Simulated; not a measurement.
# Te8K8Mn3, PBE +U: a self-consistent calculation at fixed positions

Program: an electronic-structure code (development build), plane waves with its own PAW datasets. The cell is a crystal's, with a point defect. It was generated, and needn't be a real material.

## Input

Lengths are in Å, energies in eV and positions fractional. Keys for the starting density, mixing and convergence are left out.

```yaml
crystal:
  lattice:
    - [-3.583081, -6.836782, 10.278602]
    - [7.367659, -0.147421, -0.027769]
    - [3.532036, 6.724244, 3.330703]
  atoms:
    - { symbol: Te, position: [0.041726, 0.304789, 0.817366] }
    - { symbol: Te, position: [0.542039, 0.301612, 0.317975] }
    - { symbol: Te, position: [0.431277, 0.687621, 0.628459] }
    - { symbol: Te, position: [0.914674, 0.689682, 0.120715] }
    - { symbol: Te, position: [0.208405, 0.073629, 0.390411] }
    - { symbol: Te, position: [0.706277, 0.079414, 0.889204] }
    - { symbol: Te, position: [0.294645, 0.903064, 0.153596] }
    - { symbol: Te, position: [0.802067, 0.992343, 0.565028] }
    - { symbol: K, position: [0.418312, 0.173053, 0.701129] }
    - { symbol: K, position: [0.937632, 0.159187, 0.239675] }
    - { symbol: K, position: [0.08683, 0.844597, 0.833867] }
    - { symbol: K, position: [0.58514, 0.779882, 0.30716] }
    - { symbol: K, position: [0.342651, 0.464194, 0.049183] }
    - { symbol: K, position: [0.846785, 0.506848, 0.591708] }
    - { symbol: K, position: [0.153637, 0.534252, 0.416208] }
    - { symbol: K, position: [0.681029, 0.505096, 0.986711] }
    - { symbol: Mn, position: [0.127175, 0.977668, 0.152081] }
    - { symbol: Mn, position: [0.648607, 0.005895, 0.605481] }
    - { symbol: Mn, position: [0.364693, 0.018577, 0.381325] }
kpoints:
  mp_grid: { grid: [2, 3, 3], shift: [0.5, 0.0, 0.5] }
magnetization:
  spin_polarized: false
scf:
  occupations: { method: fermi_dirac }
  lower_state_search: "off"
hamiltonian:
  pseudopotentials: { kind: paw }
  xc: pbe
  hubbard:
    projectors: all-electron-ortho-atomic
    sites: [{ species: Mn, l: d, u_eff: 3.94 }]
basis:
  ecutwfc: 420
```

## Result

- Free energy: -79831.9421 eV per cell, -4201.6812 eV per atom (its zero depends on the PAW datasets)
- Energy extrapolated to zero smearing: -79831.8335 eV per cell
- Valence electrons: 245
- k-points at the start of the run: 9
- Spin: not polarised

Electrons near each atom are the smooth valence density's integral over a sphere (radii in Å: Te 1.40, K 1.40, Mn 1.40). The spheres may overlap, only waves up to 11 Å⁻¹ are summed, and the values aren't ionic charges.

| Atom | Electrons |
|---|---|
| Te 1 | 14.09 |
| Te 2 | 14.21 |
| Te 3 | 14.14 |
| Te 4 | 14.11 |
| Te 5 | 14.57 |
| Te 6 | 14.13 |
| Te 7 | 14.46 |
| Te 8 | 14.44 |
| K 9 | 7.83 |
| K 10 | 7.84 |
| K 11 | 7.86 |
| K 12 | 7.84 |
| K 13 | 7.85 |
| K 14 | 7.85 |
| K 15 | 7.87 |
| K 16 | 7.86 |
| Mn 17 | 14.58 |
| Mn 18 | 14.69 |
| Mn 19 | 15.06 |

Eigenvalues of the Hubbard occupation matrices (for one spin):

- Mn 17 3d: 0.12 0.19 0.78 0.92 0.97
- Mn 18 3d: 0.19 0.32 0.53 0.96 0.97
- Mn 19 3d: 0.24 0.39 0.50 0.96 0.96

Long-wave Fourier components of the smooth valence density, as its integral over the cell times exp(-iG·r), in electrons:

| h k l | d, Å | Re | Im |
|---|---|---|---|
| 1 0 0 | 12.261 | -6.41 | -8.81 |
| 0 0 1 | 7.503 | -16.5 | -20.1 |
| 1 0 -1 | 6.821 | 64.8 | -0.91 |
| 0 1 0 | 6.592 | 54.8 | -3.92 |
| 1 -1 -1 | 6.373 | 67.0 | -4.82 |
| 1 -1 0 | 6.361 | -9.45 | -10.9 |
| 0 1 1 | 6.220 | -11.7 | -7.49 |
| 2 0 0 | 6.130 | -9.63 | -2.92 |
| 1 0 1 | 6.048 | -5.97 | -0.09 |
| 1 1 0 | 5.375 | 0.20 | -8.10 |
| 2 -1 -1 | 5.219 | -4.78 | -14.0 |
| 2 0 -1 | 5.095 | -0.96 | -15.3 |
| 2 -1 0 | 5.017 | -22.6 | -9.24 |
| 1 1 1 | 4.977 | -5.24 | -8.85 |

This state isn't known to be the ground state.
